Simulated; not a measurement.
# Li4Cu2O4, r2SCAN: a self-consistent calculation at fixed positions

Program: an electronic-structure code (development build), plane waves with its own PAW datasets. The cell is a slab in vacuum. It was generated, and needn't be a real material.

## Input

Lengths are in Å, energies in eV and positions fractional. Keys for the starting density, mixing and convergence are left out.

```yaml
crystal:
  lattice:
    - [3.599499, 0.0, 0.0]
    - [-1.909626, -6.451257, 0.0]
    - [0.0, 0.0, 15.132629]
  atoms:
    - { symbol: Li, position: [0.116174, 0.245986, 0.094803], spin: 0.0 }
    - { symbol: Li, position: [0.965991, 0.918891, 0.23272], spin: 0.0 }
    - { symbol: Li, position: [0.779691, 0.496471, 0.040011], spin: 0.0 }
    - { symbol: Li, position: [0.590711, 0.16298, 0.185084], spin: 0.0 }
    - { symbol: Cu, position: [0.442338, 0.854763, 0.083593], spin: 1.0 }
    - { symbol: Cu, position: [0.260514, 0.52161, 0.218573], spin: 1.0 }
    - { symbol: O, position: [0.571183, 0.173118, 0.078606], spin: 0.0 }
    - { symbol: O, position: [0.40934, 0.856759, 0.209216], spin: 0.0 }
    - { symbol: O, position: [0.263417, 0.543636, 0.073971], spin: 0.0 }
    - { symbol: O, position: [0.102591, 0.255144, 0.210742], spin: 0.0 }
kpoints:
  mp_grid: { grid: [5, 3, 1], shift: [0.0, 0.0, 0.0] }
magnetization:
  spin_polarized: true
scf:
  occupations: { method: fermi_dirac }
hamiltonian:
  pseudopotentials: { kind: paw }
  xc: r2scan
basis:
  ecutwfc: 500
```

## Result

- Free energy: -16358.1188 eV per cell, -1635.8119 eV per atom (its zero depends on the PAW datasets)
- Energy extrapolated to zero smearing: -16358.1065 eV per cell
- Valence electrons: 74
- k-points at the start of the run: 8
- Spin: collinear
- Total spin moment of the cell: about 2.0 μB

Electrons near each atom are the smooth valence density's integral over a sphere (radii in Å: Li 1.40, Cu 1.40, O 0.95). The spheres may overlap, only waves up to 11 Å⁻¹ are summed, and the values aren't ionic charges. The spin moments are the program's own, from other spheres that don't overlap.

| Atom | Electrons | Spin moment, μB |
|---|---|---|
| Li 1 | 4.61 | 0.00 |
| Li 2 | 3.47 | 0.00 |
| Li 3 | 3.50 | 0.00 |
| Li 4 | 5.00 | 0.00 |
| Cu 5 | 18.60 | 0.52 |
| Cu 6 | 18.80 | 0.46 |
| O 7 | 5.68 | 0.13 |
| O 8 | 5.66 | 0.20 |
| O 9 | 5.63 | 0.25 |
| O 10 | 5.75 | 0.20 |

Long-wave Fourier components of the smooth valence density, as its integral over the cell times exp(-iG·r), in electrons:

| h k l | d, Å | Re | Im |
|---|---|---|---|
| 0 0 1 | 15.133 | 40.2 | -52.8 |
| 0 0 2 | 7.566 | -12.3 | -44.2 |
| 0 1 0 | 6.451 | -5.01 | 7.71 |
| 0 1 1 | 5.934 | 6.61 | 12.9 |
| 0 1 -1 | 5.934 | -1.40 | -0.71 |
| 0 0 3 | 5.044 | -17.6 | -6.82 |
| 0 1 2 | 4.909 | 16.7 | 0.86 |
| 0 1 -2 | 4.909 | 5.53 | 5.38 |
| 0 1 3 | 3.974 | 8.78 | -13.6 |
| 0 1 -3 | 3.974 | -3.27 | 15.6 |
| 0 0 4 | 3.783 | 6.49 | -3.69 |
| 1 -1 0 | 3.482 | -19.9 | 28.9 |
| 1 0 0 | 3.451 | -18.3 | -27.0 |
| 1 -1 1 | 3.393 | 7.98 | 22.6 |

This state isn't known to be the ground state.
